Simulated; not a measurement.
# GeI2, PBE: a self-consistent calculation at fixed positions

Program: an electronic-structure code (development build), plane waves with its own PAW datasets. The cell matches entry 1010319 of the Crystallography Open Database, at 1.042 times its volume per atom.

## Input

Lengths are in Å, energies in eV and positions fractional. Keys for the starting density, mixing and convergence are left out.

```yaml
crystal:
  lattice:
    - [2.093243, 3.625599, 0.0]
    - [-2.093243, 3.625599, 0.0]
    - [0.0, 0.0, 6.7815]
  atoms:
    - { symbol: Ge, position: [0.0, 0.0, 0.0] }
    - { symbol: I, position: [0.3333, 0.3334, 0.25] }
    - { symbol: I, position: [0.3334, 0.3333, 0.75] }
kpoints:
  mp_grid: { grid: [5, 5, 3], shift: [0.0, 0.0, 0.5] }
magnetization:
  spin_polarized: false
scf:
  occupations: { method: fermi_dirac }
  lower_state_search: "off"
hamiltonian:
  pseudopotentials: { kind: paw }
  xc: pbe
basis:
  ecutwfc: 420
```

## Result

- Free energy: -19320.8666 eV per cell, -6440.2889 eV per atom (its zero depends on the PAW datasets)
- Energy extrapolated to zero smearing: -19320.8665 eV per cell
- Valence electrons: 48
- k-points at the start of the run: 24
- Spin: not polarised

Electrons near each atom are the smooth valence density's integral over a sphere (radii in Å: Ge 1.40, I 1.40). The spheres may overlap, only waves up to 11 Å⁻¹ are summed, and the values aren't ionic charges.

| Atom | Electrons |
|---|---|
| Ge 1 | 12.53 |
| I 2 | 15.10 |
| I 3 | 15.10 |

Long-wave Fourier components of the smooth valence density, as the integral over the cell of the density times exp(-iG·r), in electrons:

| h k l | d, Å | Re | Im |
|---|---|---|---|
| 0 0 1 | 6.782 | 12.7 | 0.00 |
| 0 1 0 | 3.626 | -1.16 | -20.3 |
| 1 0 0 | 3.626 | -1.16 | -20.3 |
| 1 1 0 | 3.626 | -1.15 | 20.3 |
| 0 0 2 | 3.391 | -12.1 | 0.00 |
| 0 1 1 | 3.197 | 9.91 | -0.05 |
| 0 1 -1 | 3.197 | 9.90 | -0.06 |
| 1 0 1 | 3.197 | 9.90 | -0.06 |
| 1 0 -1 | 3.197 | 9.91 | -0.05 |
| 1 1 1 | 3.197 | 9.91 | 0.06 |
| 1 1 -1 | 3.197 | 9.91 | 0.06 |
| 0 1 2 | 2.477 | 16.9 | 14.5 |
| 0 1 -2 | 2.477 | 16.9 | 14.5 |
| 1 0 2 | 2.477 | 16.9 | 14.5 |

This state isn't known to be the ground state.
